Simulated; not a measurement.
# EuO2, a composed functional: a self-consistent calculation at fixed positions

Program: an electronic-structure code (development build), plane waves with its own PAW datasets. The cell is a known structure type with other elements put in, at an estimated volume. It was generated, and needn't be a real material.

## Input

Lengths are in Å, energies in eV and positions fractional. Keys for the starting density, mixing and convergence are left out.

```yaml
crystal:
  lattice:
    - [0.0, 2.826847, 2.826847]
    - [2.826847, 0.0, 2.826847]
    - [2.826847, 2.826847, 0.0]
  atoms:
    - { symbol: Eu, position: [0.0, 0.0, 0.0] }
    - { symbol: O, position: [0.25, 0.25, 0.25] }
    - { symbol: O, position: [0.75, 0.75, 0.75] }
kpoints:
  mp_grid: { grid: [6, 6, 6], shift: [0.0, 0.0, 0.0] }
magnetization:
  spin_polarized: false
scf:
  occupations: { method: fermi_dirac }
  lower_state_search: "off"
hamiltonian:
  pseudopotentials: { kind: paw }
  xc: { exchange: { rpw86: 0.13, slater: 0.87 }, correlation: lyp }
basis:
  ecutwfc: 420
```

## Result

- Free energy: -9629.4637 eV per cell, -3209.8212 eV per atom (its zero depends on the PAW datasets)
- Energy extrapolated to zero smearing: -9629.1182 eV per cell
- Valence electrons: 29
- k-points at the start of the run: 16
- Spin: not polarised

Electrons near each atom are the smooth valence density's integral over a sphere (radii in Å: Eu 1.40, O 0.95). The spheres may overlap, only waves up to 11 Å⁻¹ are summed, and the values aren't ionic charges.

| Atom | Electrons |
|---|---|
| Eu 1 | 14.62 |
| O 2 | 5.49 |
| O 3 | 5.49 |

Long-wave Fourier components of the smooth valence density, as its integral over the cell times exp(-iG·r), in electrons:

| h k l | d, Å | Re | Im |
|---|---|---|---|
| 0 0 1 | 3.264 | 10.2 | 0.00 |
| 0 1 0 | 3.264 | 10.2 | 0.00 |
| 1 0 0 | 3.264 | 10.2 | 0.00 |
| 1 1 1 | 3.264 | 10.2 | 0.00 |
| 0 1 1 | 2.827 | 0.43 | 0.00 |
| 1 0 1 | 2.827 | 0.43 | 0.00 |
| 1 1 0 | 2.827 | 0.43 | 0.00 |
| 0 1 -1 | 1.999 | 11.7 | 0.00 |
| 1 0 -1 | 1.999 | 11.7 | 0.00 |
| 1 1 2 | 1.999 | 11.7 | 0.00 |
| 1 2 1 | 1.999 | 11.7 | 0.00 |
| 1 -1 0 | 1.999 | 11.7 | 0.00 |
| 2 1 1 | 1.999 | 11.7 | 0.00 |
| 0 1 2 | 1.705 | 4.26 | 0.00 |

This state isn't known to be the ground state.
